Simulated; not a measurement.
# O5Tl6F2N2, r2SCAN: a self-consistent calculation at fixed positions

Program: an electronic-structure code (development build), plane waves with its own PAW datasets. The cell is a crystal's, with a point defect. It was generated, and needn't be a real material.

## Input

Lengths are in Å, energies in eV and positions fractional. Keys for the starting density, mixing and convergence are left out.

```yaml
crystal:
  lattice:
    - [3.695261, 6.216208, -0.005115]
    - [-3.599422, 6.218671, 0.012509]
    - [-0.014242, 0.003612, 5.884525]
  atoms:
    - { symbol: O, position: [0.68352, 0.500812, 0.245862] }
    - { symbol: O, position: [0.32661, 0.49566, 0.74463] }
    - { symbol: O, position: [0.19005, 0.824662, 0.749116] }
    - { symbol: O, position: [0.003877, 0.305186, 0.253596] }
    - { symbol: O, position: [0.982186, 0.694934, 0.747472] }
    - { symbol: Tl, position: [0.255814, 0.906334, 0.24861] }
    - { symbol: Tl, position: [0.748366, 0.095361, 0.755334] }
    - { symbol: Tl, position: [0.844597, 0.744516, 0.251581] }
    - { symbol: Tl, position: [0.157029, 0.252279, 0.749092] }
    - { symbol: F, position: [0.496833, 0.00278, 0.002115] }
    - { symbol: F, position: [0.497966, 0.002013, 0.506412] }
    - { symbol: "N", position: [0.831385, 0.324423, 0.255348] }
    - { symbol: "N", position: [0.176234, 0.671042, 0.757991] }
    - { symbol: Tl, position: [0.402793, 0.345106, 0.248624] }
    - { symbol: Tl, position: [0.592415, 0.652482, 0.751466] }
kpoints:
  mp_grid: { grid: [3, 3, 3], shift: [0.5, 0.0, 0.0] }
magnetization:
  spin_polarized: false
scf:
  occupations: { method: fermi_dirac }
  lower_state_search: "off"
hamiltonian:
  pseudopotentials: { kind: paw }
  xc: r2scan
basis:
  ecutwfc: 500
```

## Result

- Free energy: -73973.9114 eV per cell, -4931.5941 eV per atom (its zero depends on the PAW datasets)
- Energy extrapolated to zero smearing: -73973.8481 eV per cell
- Valence electrons: 132
- k-points at the start of the run: 14
- Spin: not polarised

Electrons near each atom are the smooth valence density's integral over a sphere (radii in Å: O 0.95, Tl 1.40, F 0.96, N 1.02). The spheres may overlap, only waves up to 11 Å⁻¹ are summed, and the values aren't ionic charges.

| Atom | Electrons |
|---|---|
| O 1 | 6.13 |
| O 2 | 6.15 |
| O 3 | 6.26 |
| O 4 | 6.15 |
| O 5 | 5.88 |
| Tl 6 | 11.19 |
| Tl 7 | 11.18 |
| Tl 8 | 11.20 |
| Tl 9 | 11.19 |
| F 10 | 6.69 |
| F 11 | 6.68 |
| N 12 | 6.55 |
| N 13 | 7.19 |
| Tl 14 | 11.18 |
| Tl 15 | 11.20 |

Long-wave Fourier components of the smooth valence density, as its integral over the cell times exp(-iG·r), in electrons:

| h k l | d, Å | Re | Im |
|---|---|---|---|
| 1 0 0 | 6.312 | -7.29 | -5.08 |
| 0 1 0 | 6.272 | 1.98 | 4.36 |
| 1 1 0 | 6.218 | -9.02 | -1.17 |
| 0 0 1 | 5.885 | 0.26 | 5.63 |
| 1 0 -1 | 4.312 | -7.05 | -1.04 |
| 0 1 1 | 4.302 | -6.99 | 2.52 |
| 1 0 1 | 4.297 | 6.28 | 1.37 |
| 0 1 -1 | 4.281 | 7.59 | -2.30 |
| 1 1 1 | 4.276 | -11.3 | 5.57 |
| 1 1 -1 | 4.271 | 12.1 | -5.21 |
| 1 -1 0 | 3.647 | -1.14 | -4.09 |
| 2 1 0 | 3.615 | 1.81 | -4.46 |
| 1 2 0 | 3.592 | -7.17 | 3.61 |
| 2 0 0 | 3.156 | -6.92 | -0.66 |

This state isn't known to be the ground state.
